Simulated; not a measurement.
# LiRu3B2, PBEsol with spin-orbit coupling: a self-consistent calculation at fixed positions

Program: an electronic-structure code (development build), plane waves with its own PAW datasets. The cell is a known structure type with other elements put in, at an estimated volume. It was generated, and needn't be a real material.

## Input

Lengths are in Å, energies in eV and positions fractional. Keys for the starting density, mixing and convergence are left out.

```yaml
crystal:
  lattice:
    - [5.069144, 0.0, 0.0]
    - [-2.534572, 4.390008, 0.0]
    - [0.0, 0.0, 2.776728]
  atoms:
    - { symbol: Li, position: [0.0, 0.0, 0.0] }
    - { symbol: Ru, position: [0.5, 0.0, 0.5] }
    - { symbol: Ru, position: [0.5, 0.5, 0.5] }
    - { symbol: Ru, position: [0.0, 0.5, 0.5] }
    - { symbol: B, position: [0.3333, 0.6667, 0.0] }
    - { symbol: B, position: [0.6666, 0.3333, 0.0] }
kpoints:
  mp_grid: { grid: [4, 4, 6], shift: [0.0, 0.0, 0.5] }
magnetization:
  noncollinear: true
  spin_orbit: true
scf:
  occupations: { method: fermi_dirac, width: 0.0103 }
hamiltonian:
  pseudopotentials: { kind: paw_fr }
  xc: pbesol
basis:
  ecutwfc: 420
```

## Result

- Free energy: -17960.1319 eV per cell, -2993.3553 eV per atom (its zero depends on the PAW datasets)
- Energy extrapolated to zero smearing: -17960.1295 eV per cell
- Valence electrons: 57
- k-points at the start of the run: 21
- Spin: spinor wavefunctions, with every site's spin moment under 0.01 μB

Electrons near each atom are the smooth valence density's integral over a sphere (radii in Å: Li 1.40, Ru 1.40, B 1.15). The spheres may overlap, only waves up to 11 Å⁻¹ are summed, and the values aren't ionic charges.

| Atom | Electrons |
|---|---|
| Li 1 | 2.95 |
| Ru 2 | 16.16 |
| Ru 3 | 16.17 |
| Ru 4 | 16.17 |
| B 5 | 4.00 |
| B 6 | 4.00 |

Long-wave Fourier components of the smooth valence density, as its integral over the cell times exp(-iG·r), in electrons:

| h k l | d, Å | Re | Im |
|---|---|---|---|
| 0 1 0 | 4.390 | -12.2 | 0.00 |
| 1 0 0 | 4.390 | -12.2 | 0.00 |
| 1 -1 0 | 4.390 | -12.2 | 0.00 |
| 0 0 1 | 2.777 | -22.5 | 0.00 |
| 1 1 0 | 2.535 | -4.36 | 0.00 |
| 1 -2 0 | 2.535 | -4.36 | 0.00 |
| 2 -1 0 | 2.535 | -4.36 | 0.00 |
| 0 1 1 | 2.347 | 8.06 | 0.00 |
| 0 1 -1 | 2.347 | 8.06 | 0.00 |
| 1 0 1 | 2.347 | 8.06 | 0.00 |
| 1 0 -1 | 2.347 | 8.06 | 0.00 |
| 1 -1 1 | 2.347 | 8.06 | 0.00 |
| 1 -1 -1 | 2.347 | 8.06 | 0.00 |
| 0 2 0 | 2.195 | 20.8 | 0.00 |

This state isn't known to be the ground state.
